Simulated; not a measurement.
# I2Na2O4H8, a composed functional: a self-consistent calculation at fixed positions

Program: an electronic-structure code (development build), plane waves with its own PAW datasets. The cell is a slab in vacuum. It was generated, and needn't be a real material.

## Input

Lengths are in Å, energies in eV and positions fractional. Keys for the starting density, mixing and convergence are left out.

```yaml
crystal:
  lattice:
    - [7.255822, 0.0, 0.0]
    - [-2.603765, -5.515458, 0.0]
    - [0.0, 0.0, 23.25480673]
  atoms:
    - { symbol: I, position: [0.428915, 0.735257, 0.63448417] }
    - { symbol: I, position: [0.87304, 0.639403, 0.51030493] }
    - { symbol: Na, position: [0.527741, 0.706844, 0.42966257] }
    - { symbol: Na, position: [0.226612, 0.058343, 0.43677444] }
    - { symbol: O, position: [0.487957, 0.365991, 0.37296672] }
    - { symbol: O, position: [0.268575, 0.419888, 0.49373114] }
    - { symbol: O, position: [0.509265, 0.020535, 0.49076477] }
    - { symbol: O, position: [0.25965, 0.765136, 0.37320534] }
    - { symbol: H, position: [0.614255, 0.179525, 0.49829547] }
    - { symbol: H, position: [0.139697, 0.613817, 0.36551583] }
    - { symbol: H, position: [0.459465, 0.957143, 0.53054205] }
    - { symbol: H, position: [0.833478, 0.408532, 0.61391956] }
    - { symbol: H, position: [0.951365, 0.899528, 0.61413186] }
    - { symbol: H, position: [0.342714, 0.473434, 0.52925676] }
    - { symbol: H, position: [0.611068, 0.332644, 0.37001763] }
    - { symbol: H, position: [0.154012, 0.453286, 0.49281037] }
kpoints:
  mp_grid: { grid: [3, 3, 1], shift: [0.5, 0.0, 0.0] }
magnetization:
  spin_polarized: false
scf:
  occupations: { method: methfessel_paxton, width: 0.1107 }
  lower_state_search: "off"
hamiltonian:
  pseudopotentials: { kind: paw }
  xc: { exchange: r2scan, correlation: pbe }
efield:
  axis: 3
  dipole_correction: true
basis:
  ecutwfc: 500
```

## Result

- Free energy: -20429.5136 eV per cell, -1276.8446 eV per atom (its zero depends on the PAW datasets)
- Energy extrapolated to zero smearing: -20429.5133 eV per cell
- Valence electrons: 84
- k-points at the start of the run: 5
- Spin: not polarised

Electrons near each atom are the smooth valence density's integral over a sphere (radii in Å: I 1.40, Na 1.40, O 0.95, H 0.66). The spheres may overlap, only waves up to 11 Å⁻¹ are summed, and the values aren't ionic charges.

| Atom | Electrons |
|---|---|
| I 1 | 14.98 |
| I 2 | 14.97 |
| Na 3 | 8.24 |
| Na 4 | 8.22 |
| O 5 | 5.68 |
| O 6 | 6.07 |
| O 7 | 6.00 |
| O 8 | 5.70 |
| H 9 | 1.08 |
| H 10 | 1.04 |
| H 11 | 0.95 |
| H 12 | 0.39 |
| H 13 | 0.38 |
| H 14 | 1.05 |
| H 15 | 0.99 |
| H 16 | 1.13 |

Long-wave Fourier components of the smooth valence density, as its integral over the cell times exp(-iG·r), in electrons:

| h k l | d, Å | Re | Im |
|---|---|---|---|
| 0 0 1 | 23.255 | -71.1 | -2.60 |
| 0 0 2 | 11.627 | 40.8 | 7.00 |
| 0 0 3 | 7.752 | -11.1 | -12.4 |
| 1 0 0 | 6.561 | -23.1 | -14.5 |
| 1 0 1 | 6.315 | 12.3 | 9.05 |
| 1 0 -1 | 6.315 | 19.9 | 10.9 |
| 0 0 4 | 5.814 | -2.56 | 15.5 |
| 1 0 2 | 5.714 | 7.42 | -0.82 |
| 1 0 -2 | 5.714 | -7.01 | 1.80 |
| 1 -1 0 | 5.546 | -2.12 | -0.84 |
| 0 1 0 | 5.516 | -9.22 | 27.2 |
| 1 -1 1 | 5.395 | -11.4 | -0.76 |
| 1 -1 -1 | 5.395 | 12.0 | 8.42 |
| 0 1 1 | 5.367 | -0.63 | -21.8 |

This state isn't known to be the ground state.
